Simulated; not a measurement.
# O4PrClBi2, r2SCAN: a self-consistent calculation at fixed positions

Program: an electronic-structure code (development build), plane waves with its own PAW datasets. The cell is a slab in vacuum. It was generated, and needn't be a real material.

## Input

Lengths are in Å, energies in eV and positions fractional. Keys for the starting density, mixing and convergence are left out.

```yaml
crystal:
  lattice:
    - [5.504929, 0.0, 0.0]
    - [0.420257, 8.741477, 0.0]
    - [0.0, 0.0, 11.650632]
  atoms:
    - { symbol: O, position: [0.394843, 0.830563, 0.063645] }
    - { symbol: O, position: [0.872285, 0.851768, 0.057497] }
    - { symbol: O, position: [0.36014, 0.162175, 0.055787] }
    - { symbol: O, position: [0.889059, 0.203088, 0.069336] }
    - { symbol: Pr, position: [0.608344, 0.98825, 0.161627] }
    - { symbol: Cl, position: [0.597885, 0.486274, 0.186147] }
    - { symbol: Bi, position: [0.07916, 0.73076, 0.191702] }
    - { symbol: Bi, position: [0.142071, 0.276959, 0.176182] }
kpoints:
  mp_grid: { grid: [4, 2, 1], shift: [0.5, 0.0, 0.0] }
magnetization:
  spin_polarized: true
scf:
  occupations: { method: fermi_dirac }
hamiltonian:
  pseudopotentials: { kind: paw }
  xc: r2scan
basis:
  ecutwfc: 500
```

## Result

- Free energy: -35124.4307 eV per cell, -4390.5538 eV per atom (its zero depends on the PAW datasets)
- Energy extrapolated to zero smearing: -35124.3686 eV per cell
- Valence electrons: 74
- k-points at the start of the run: 4
- Spin: collinear
- Total spin moment of the cell: about 1.9 μB

Electrons near each atom are the smooth valence density's integral over a sphere (radii in Å: O 0.95, Pr 1.40, Cl 1.28, Bi 1.40). The spheres may overlap, only waves up to 11 Å⁻¹ are summed, and the values aren't ionic charges. The spin moments are the program's own, from other spheres that don't overlap.

| Atom | Electrons | Spin moment, μB |
|---|---|---|
| O 1 | 5.45 | -0.35 |
| O 2 | 5.53 | -0.10 |
| O 3 | 5.53 | -0.24 |
| O 4 | 5.51 | -0.26 |
| Pr 5 | 10.52 | 1.75 |
| Cl 6 | 6.12 | 0.05 |
| Bi 7 | 12.62 | 0.08 |
| Bi 8 | 12.90 | 0.01 |

Long-wave Fourier components of the smooth valence density, as the integral over the cell of the density times exp(-iG·r), in electrons:

| h k l | d, Å | Re | Im |
|---|---|---|---|
| 0 0 1 | 11.651 | 42.8 | -50.9 |
| 0 1 0 | 8.742 | 11.9 | -0.40 |
| 0 1 1 | 6.992 | 12.4 | -5.24 |
| 0 1 -1 | 6.992 | 11.7 | 2.21 |
| 0 0 2 | 5.825 | -8.48 | -46.7 |
| 1 0 0 | 5.499 | 5.77 | -5.58 |
| 1 0 1 | 4.973 | -3.74 | -7.44 |
| 1 0 -1 | 4.973 | 6.26 | 3.95 |
| 0 1 2 | 4.848 | 7.91 | -10.8 |
| 0 1 -2 | 4.848 | 11.5 | 7.04 |
| 1 1 0 | 4.758 | -8.68 | 4.76 |
| 1 -1 0 | 4.557 | -1.00 | 2.75 |
| 1 1 1 | 4.405 | -0.45 | 6.81 |
| 1 1 -1 | 4.405 | -10.5 | -5.40 |

A later search on this cell and these settings reached a state 1.3 meV per atom lower, so the state above isn't the ground state. An open f shell has many self-consistent states, and a run often ends in a higher one.
